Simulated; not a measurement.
# Rb2SeBr6, r2SCAN: a self-consistent calculation at fixed positions

Program: an electronic-structure code (development build), plane waves with its own PAW datasets. The cell is a known structure type with other elements put in, at an estimated volume. It was generated, and needn't be a real material.

## Input

Lengths are in Å, energies in eV and positions fractional. Keys for the starting density, mixing and convergence are left out.

```yaml
crystal:
  lattice:
    - [0.0, 5.281223, 5.281223]
    - [5.281223, 0.0, 5.281223]
    - [5.281223, 5.281223, 0.0]
  atoms:
    - { symbol: Rb, position: [0.25, 0.25, 0.25], spin: 0.1111 }
    - { symbol: Rb, position: [0.75, 0.75, 0.75], spin: 0.1111 }
    - { symbol: Se, position: [0.0, 0.0, 0.0], spin: 0.1111 }
    - { symbol: Br, position: [0.755, 0.245, 0.245], spin: 0.1111 }
    - { symbol: Br, position: [0.245, 0.755, 0.245], spin: 0.1111 }
    - { symbol: Br, position: [0.245, 0.755, 0.755], spin: 0.1111 }
    - { symbol: Br, position: [0.755, 0.245, 0.755], spin: 0.1111 }
    - { symbol: Br, position: [0.245, 0.245, 0.755], spin: 0.1111 }
    - { symbol: Br, position: [0.755, 0.755, 0.245], spin: 0.1111 }
kpoints:
  mp_grid: { grid: [3, 3, 3], shift: [0.0, 0.0, 0.0] }
magnetization:
  spin_polarized: true
scf:
  occupations: { method: fermi_dirac, width: 0.0219 }
hamiltonian:
  pseudopotentials: { kind: paw }
  xc: r2scan
basis:
  ecutwfc: 500
total_charge: -1.0
```

## Result

- Free energy: -28795.8353 eV per cell, -3199.5373 eV per atom (its zero depends on the PAW datasets)
- Energy extrapolated to zero smearing: -28795.8329 eV per cell
- Valence electrons: 77
- k-points at the start of the run: 4
- Spin: collinear
- Total spin moment of the cell: about 0.4 μB

Electrons near each atom are the smooth valence density's integral over a sphere (radii in Å: Rb 1.40, Se 1.40, Br 1.40). The spheres may overlap, only waves up to 11 Å⁻¹ are summed, and the values aren't ionic charges. The spin moments are the program's own, from other spheres that don't overlap.

| Atom | Electrons | Spin moment, μB |
|---|---|---|
| Rb 1 | 7.44 | 0.00 |
| Rb 2 | 7.44 | 0.00 |
| Se 3 | 14.90 | 0.17 |
| Br 4 | 6.12 | 0.02 |
| Br 5 | 6.12 | 0.02 |
| Br 6 | 6.12 | 0.02 |
| Br 7 | 6.12 | 0.02 |
| Br 8 | 6.12 | 0.02 |
| Br 9 | 6.12 | 0.02 |

Long-wave Fourier components of the smooth valence density, as its integral over the cell times exp(-iG·r), in electrons:

| h k l | d, Å | Re | Im |
|---|---|---|---|
| 0 0 1 | 6.098 | 15.2 | 0.00 |
| 0 1 0 | 6.098 | 15.2 | 0.00 |
| 1 0 0 | 6.098 | 15.2 | 0.00 |
| 1 1 1 | 6.098 | 15.2 | 0.00 |
| 0 1 1 | 5.281 | 11.1 | 0.00 |
| 1 0 1 | 5.281 | 11.1 | 0.00 |
| 1 1 0 | 5.281 | 11.1 | 0.00 |
| 0 1 -1 | 3.734 | 14.5 | 0.00 |
| 1 0 -1 | 3.734 | 14.5 | 0.00 |
| 1 1 2 | 3.734 | 14.5 | 0.00 |
| 1 2 1 | 3.734 | 14.5 | 0.00 |
| 1 -1 0 | 3.734 | 14.5 | 0.00 |
| 2 1 1 | 3.734 | 14.5 | 0.00 |
| 0 1 2 | 3.185 | 10.9 | 0.00 |

This state isn't known to be the ground state.
